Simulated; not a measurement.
# Pt6Ge12, PBE: a self-consistent calculation at fixed positions

Program: an electronic-structure code (development build), plane waves with its own PAW datasets. The cell is a slab in vacuum. It was generated, and needn't be a real material.

## Input

Lengths are in Å, energies in eV and positions fractional. Keys for the starting density, mixing and convergence are left out.

```yaml
crystal:
  lattice:
    - [2.824769, 0.0, 0.0]
    - [-0.378801, 8.493968, 0.0]
    - [0.0, 0.0, 24.929587]
  atoms:
    - { symbol: Pt, position: [0.014859, 0.954175, 0.020343] }
    - { symbol: Pt, position: [0.006609, 0.475923, 0.180105] }
    - { symbol: Pt, position: [0.039373, 0.045631, 0.362096] }
    - { symbol: Pt, position: [0.563877, 0.438912, 0.02028] }
    - { symbol: Pt, position: [0.46046, 0.014236, 0.181829] }
    - { symbol: Pt, position: [0.494912, 0.532382, 0.361273] }
    - { symbol: Ge, position: [0.003548, 0.231103, 0.142038] }
    - { symbol: Ge, position: [0.97278, 0.789288, 0.319459] }
    - { symbol: Ge, position: [0.055153, 0.27845, 0.487526] }
    - { symbol: Ge, position: [0.025178, 0.225803, 0.057508] }
    - { symbol: Ge, position: [0.063035, 0.776695, 0.218233] }
    - { symbol: Ge, position: [0.01936, 0.278268, 0.390329] }
    - { symbol: Ge, position: [0.459222, 0.853858, 0.095286] }
    - { symbol: Ge, position: [0.435809, 0.400342, 0.265475] }
    - { symbol: Ge, position: [0.513796, 0.943512, 0.436576] }
    - { symbol: Ge, position: [0.518364, 0.575014, 0.105837] }
    - { symbol: Ge, position: [0.457269, 0.089113, 0.282955] }
    - { symbol: Ge, position: [0.540838, 0.640889, 0.436389] }
kpoints:
  mp_grid: { grid: [6, 2, 1], shift: [0.5, 0.0, 0.0] }
magnetization:
  spin_polarized: false
scf:
  occupations: { method: fermi_dirac }
  lower_state_search: "off"
hamiltonian:
  pseudopotentials: { kind: paw }
  xc: pbe
basis:
  ecutwfc: 420
```

## Result

- Free energy: -126673.6848 eV per cell, -7037.4269 eV per atom (its zero depends on the PAW datasets)
- Energy extrapolated to zero smearing: -126673.5489 eV per cell
- Valence electrons: 276
- k-points at the start of the run: 6
- Spin: not polarised

Electrons near each atom are the smooth valence density's integral over a sphere (radii in Å: Pt 1.40, Ge 1.40). The spheres may overlap, only waves up to 11 Å⁻¹ are summed, and the values aren't ionic charges.

| Atom | Electrons |
|---|---|
| Pt 1 | 16.98 |
| Pt 2 | 17.33 |
| Pt 3 | 17.75 |
| Pt 4 | 17.03 |
| Pt 5 | 17.22 |
| Pt 6 | 17.34 |
| Ge 7 | 13.64 |
| Ge 8 | 13.01 |
| Ge 9 | 12.63 |
| Ge 10 | 13.45 |
| Ge 11 | 12.98 |
| Ge 12 | 13.59 |
| Ge 13 | 13.14 |
| Ge 14 | 12.90 |
| Ge 15 | 12.95 |
| Ge 16 | 13.24 |
| Ge 17 | 13.16 |
| Ge 18 | 13.38 |

Long-wave Fourier components of the smooth valence density, as its integral over the cell times exp(-iG·r), in electrons:

| h k l | d, Å | Re | Im |
|---|---|---|---|
| 0 0 1 | 24.930 | 14.0 | -171 |
| 0 0 2 | 12.465 | 8.86 | -1.02 |
| 0 1 0 | 8.494 | 5.37 | -16.7 |
| 0 0 3 | 8.310 | 14.2 | -64.5 |
| 0 1 1 | 8.040 | -4.72 | -5.05 |
| 0 1 -1 | 8.040 | 2.85 | 3.65 |
| 0 1 2 | 7.019 | -6.19 | -6.42 |
| 0 1 -2 | 7.019 | 2.07 | -16.2 |
| 0 0 4 | 6.232 | -11.3 | 0.02 |
| 0 1 3 | 5.940 | 3.81 | 2.86 |
| 0 1 -3 | 5.940 | 10.5 | 0.73 |
| 0 1 4 | 5.025 | -2.04 | -10.9 |
| 0 1 -4 | 5.025 | 7.90 | -3.15 |
| 0 0 5 | 4.986 | 24.3 | -12.1 |

This state isn't known to be the ground state.
